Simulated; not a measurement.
# Cd2Ag2F8, PBE: a self-consistent calculation at fixed positions

Program: an electronic-structure code (development build), plane waves with its own PAW datasets. The cell is a slab in vacuum. It was generated, and needn't be a real material.

## Input

Lengths are in Å, energies in eV and positions fractional. Keys for the starting density, mixing and convergence are left out.

```yaml
crystal:
  lattice:
    - [6.595262, 0.0, 0.0]
    - [2.336873, -5.001261, 0.0]
    - [0.0, 0.0, 21.57487116]
  atoms:
    - { symbol: Cd, position: [0.6585, 0.178589, 0.48438376] }
    - { symbol: Cd, position: [0.875101, 0.569156, 0.60602314] }
    - { symbol: Ag, position: [0.279159, 0.846983, 0.55427353] }
    - { symbol: Ag, position: [0.088659, 0.450947, 0.42721464] }
    - { symbol: F, position: [0.74411, 0.335883, 0.39397686] }
    - { symbol: F, position: [0.956352, 0.337829, 0.49842469] }
    - { symbol: F, position: [0.034072, 0.769124, 0.53756405] }
    - { symbol: F, position: [0.789227, 0.766206, 0.42437427] }
    - { symbol: F, position: [0.634391, 0.34897, 0.59335613] }
    - { symbol: F, position: [0.421429, 0.589545, 0.46857779] }
    - { symbol: F, position: [0.352033, 0.147763, 0.45053171] }
    - { symbol: F, position: [0.562303, 0.89326, 0.56077926] }
kpoints:
  mp_grid: { grid: [3, 4, 1], shift: [0.0, 0.0, 0.0] }
magnetization:
  spin_polarized: false
scf:
  occupations: { method: gaussian, width: 0.0338 }
  lower_state_search: "off"
hamiltonian:
  pseudopotentials: { kind: paw }
  xc: pbe
efield:
  axis: 3
  dipole_correction: true
basis:
  ecutwfc: 420
```

## Result

- Free energy: -38148.0224 eV per cell, -3179.0019 eV per atom (its zero depends on the PAW datasets)
- Energy extrapolated to zero smearing: -38148.0200 eV per cell
- Valence electrons: 134
- k-points at the start of the run: 7
- Spin: not polarised

Electrons near each atom are the smooth valence density's integral over a sphere (radii in Å: Cd 1.40, Ag 1.40, F 0.96). The spheres may overlap, only waves up to 11 Å⁻¹ are summed, and the values aren't ionic charges.

| Atom | Electrons |
|---|---|
| Cd 1 | 18.47 |
| Cd 2 | 18.36 |
| Ag 3 | 18.21 |
| Ag 4 | 18.13 |
| F 5 | 6.53 |
| F 6 | 6.65 |
| F 7 | 6.71 |
| F 8 | 6.60 |
| F 9 | 6.59 |
| F 10 | 6.61 |
| F 11 | 6.69 |
| F 12 | 6.68 |

Long-wave Fourier components of the smooth valence density, as its integral over the cell times exp(-iG·r), in electrons:

| h k l | d, Å | Re | Im |
|---|---|---|---|
| 0 0 1 | 21.575 | -121 | 5.15 |
| 0 0 2 | 10.787 | 87.0 | -7.03 |
| 0 0 3 | 7.192 | -43.6 | 4.24 |
| 1 0 0 | 5.975 | 7.52 | 14.6 |
| 1 0 1 | 5.758 | -7.85 | -11.0 |
| 1 0 -1 | 5.758 | -1.86 | -10.6 |
| 0 0 4 | 5.394 | 4.55 | 2.03 |
| 1 0 2 | 5.227 | 1.92 | 2.82 |
| 1 0 -2 | 5.227 | -5.65 | 0.40 |
| 1 1 0 | 5.022 | -10.7 | -1.61 |
| 0 1 0 | 5.001 | -19.5 | -1.07 |
| 1 1 1 | 4.891 | 15.7 | 1.64 |
| 1 1 -1 | 4.891 | -0.60 | -1.85 |
| 0 1 1 | 4.872 | 0.69 | 2.88 |

This state isn't known to be the ground state.
